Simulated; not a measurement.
# F2O2KBi, PBE: a self-consistent calculation at fixed positions

Program: an electronic-structure code (development build), plane waves with its own PAW datasets. The cell is a known structure type with other elements put in, then strained and with its atoms displaced. It was generated, and needn't be a real material.

## Input

Lengths are in Å, energies in eV and positions fractional. Keys for the starting density, mixing and convergence are left out.

```yaml
crystal:
  lattice:
    - [1.378128, -3.955514, 0.083143]
    - [0.037612, 2.276378, -3.641967]
    - [5.698957, 3.941452, -0.162928]
  atoms:
    - { symbol: F, position: [0.352014, 0.638276, 0.070209] }
    - { symbol: F, position: [0.641909, 0.351788, 0.931167] }
    - { symbol: O, position: [0.109451, 0.905467, 0.305428] }
    - { symbol: O, position: [0.891466, 0.091324, 0.699384] }
    - { symbol: K, position: [0.495994, 0.496293, 0.49758] }
    - { symbol: Bi, position: [0.999565, 0.995759, 0.006173] }
kpoints:
  mp_grid: { grid: [5, 5, 3], shift: [0.0, 0.5, 0.5] }
magnetization:
  spin_polarized: false
scf:
  occupations: { method: cold, width: 0.0572 }
  lower_state_search: "off"
hamiltonian:
  pseudopotentials: { kind: paw }
  xc: pbe
basis:
  ecutwfc: 420
```

## Result

- Free energy: -16684.4283 eV per cell, -2780.7380 eV per atom (its zero depends on the PAW datasets)
- Energy extrapolated to zero smearing: -16684.4283 eV per cell
- Valence electrons: 50
- k-points at the start of the run: 38
- Spin: not polarised

Electrons near each atom are the smooth valence density's integral over a sphere (radii in Å: F 0.96, O 0.95, K 1.40, Bi 1.40). The spheres may overlap, only waves up to 11 Å⁻¹ are summed, and the values aren't ionic charges.

| Atom | Electrons |
|---|---|
| F 1 | 6.68 |
| F 2 | 6.67 |
| O 3 | 5.56 |
| O 4 | 5.52 |
| K 5 | 7.87 |
| Bi 6 | 12.81 |

Long-wave Fourier components of the smooth valence density, as its integral over the cell times exp(-iG·r), in electrons:

| h k l | d, Å | Re | Im |
|---|---|---|---|
| 0 0 1 | 6.498 | 13.1 | -0.58 |
| 1 -1 -1 | 3.615 | 3.76 | 0.30 |
| 0 1 0 | 3.583 | 4.07 | -0.03 |
| 1 0 0 | 3.567 | 3.55 | -0.29 |
| 0 1 1 | 3.499 | 14.4 | 0.02 |
| 1 -1 0 | 3.468 | 14.7 | -0.21 |
| 1 0 -1 | 3.299 | 14.7 | 0.40 |
| 0 0 2 | 3.249 | 13.4 | -0.31 |
| 1 0 1 | 2.978 | -4.59 | -0.08 |
| 1 -1 -2 | 2.920 | -4.43 | 0.17 |
| 0 1 -1 | 2.870 | -4.14 | 0.01 |
| 0 1 2 | 2.744 | -3.93 | -0.39 |
| 1 -1 1 | 2.700 | -3.96 | -0.32 |
| 1 0 -2 | 2.561 | -3.63 | 0.39 |

This state isn't known to be the ground state.
